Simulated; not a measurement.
# Co2F6Rb2, PBE: a self-consistent calculation at fixed positions

Program: an electronic-structure code (development build), plane waves with its own PAW datasets. The cell is a known structure type with other elements put in, at an estimated volume. It was generated, and needn't be a real material.

## Input

Lengths are in Å, energies in eV and positions fractional. Keys for the starting density, mixing and convergence are left out.

```yaml
crystal:
  lattice:
    - [4.19640583, 0.0, 0.0]
    - [0.0, 4.19640583, 0.0]
    - [0.0, 0.0, 8.39281165]
  symmetry: { detect: false, time_reversal: true }
  atoms:
    - { symbol: Co, position: [0.0, 0.0, 0.0], spin: 3.0 }
    - { symbol: Co, position: [0.0, 0.0, 0.5], spin: -3.0 }
    - { symbol: F, position: [0.5, 0.0, 0.0] }
    - { symbol: F, position: [0.5, 0.0, 0.5] }
    - { symbol: F, position: [0.0, 0.5, 0.0] }
    - { symbol: F, position: [0.0, 0.5, 0.5] }
    - { symbol: F, position: [0.0, 0.0, 0.25] }
    - { symbol: F, position: [0.0, 0.0, 0.75] }
    - { symbol: Rb, position: [0.5, 0.5, 0.25] }
    - { symbol: Rb, position: [0.5, 0.5, 0.75] }
kpoints:
  mp_grid: { grid: [4, 4, 2], shift: [0.5, 0.5, 0.0] }
magnetization:
  spin_polarized: true
scf:
  occupations: { method: fermi_dirac }
hamiltonian:
  pseudopotentials: { kind: paw }
  xc: pbe
basis:
  ecutwfc: 420
```

## Result

- Free energy: -21642.1789 eV per cell, -2164.2179 eV per atom (its zero depends on the PAW datasets)
- Energy extrapolated to zero smearing: -21642.1359 eV per cell
- Valence electrons: 94
- k-points at the start of the run: 16
- Spin: collinear
- Total spin moment of the cell: about 0.0 μB

Electrons near each atom are the smooth valence density's integral over a sphere (radii in Å: Co 1.39, F 0.96, Rb 1.40). The spheres may overlap, only waves up to 11 Å⁻¹ are summed, and the values aren't ionic charges. The spin moments are the program's own, from other spheres that don't overlap.

| Atom | Electrons | Spin moment, μB |
|---|---|---|
| Co 1 | 16.17 | 2.57 |
| Co 2 | 16.17 | -2.57 |
| F 3 | 6.70 | 0.07 |
| F 4 | 6.70 | -0.07 |
| F 5 | 6.70 | 0.07 |
| F 6 | 6.70 | -0.07 |
| F 7 | 6.70 | 0.00 |
| F 8 | 6.70 | 0.00 |
| Rb 9 | 7.42 | 0.00 |
| Rb 10 | 7.42 | 0.00 |

Long-wave Fourier components of the smooth valence density, as its integral over the cell times exp(-iG·r), in electrons:

| h k l | d, Å | Re | Im |
|---|---|---|---|
| 0 1 0 | 4.196 | 29.0 | 0.00 |
| 1 0 0 | 4.196 | 29.0 | 0.00 |
| 0 0 2 | 4.196 | 29.0 | 0.00 |
| 1 0 1 | 3.753 | -0.02 | 0.00 |
| 1 0 -1 | 3.753 | 0.02 | 0.00 |
| 1 1 0 | 2.967 | 21.9 | 0.00 |
| 1 -1 0 | 2.967 | 21.9 | 0.00 |
| 0 1 2 | 2.967 | 22.0 | 0.00 |
| 0 1 -2 | 2.967 | 21.9 | 0.00 |
| 1 0 2 | 2.967 | 21.9 | 0.00 |
| 1 0 -2 | 2.967 | 21.9 | 0.00 |
| 1 1 1 | 2.798 | -0.05 | 0.00 |
| 1 1 -1 | 2.798 | -0.03 | 0.00 |
| 1 -1 1 | 2.798 | 0.03 | 0.00 |

This state isn't known to be the ground state.
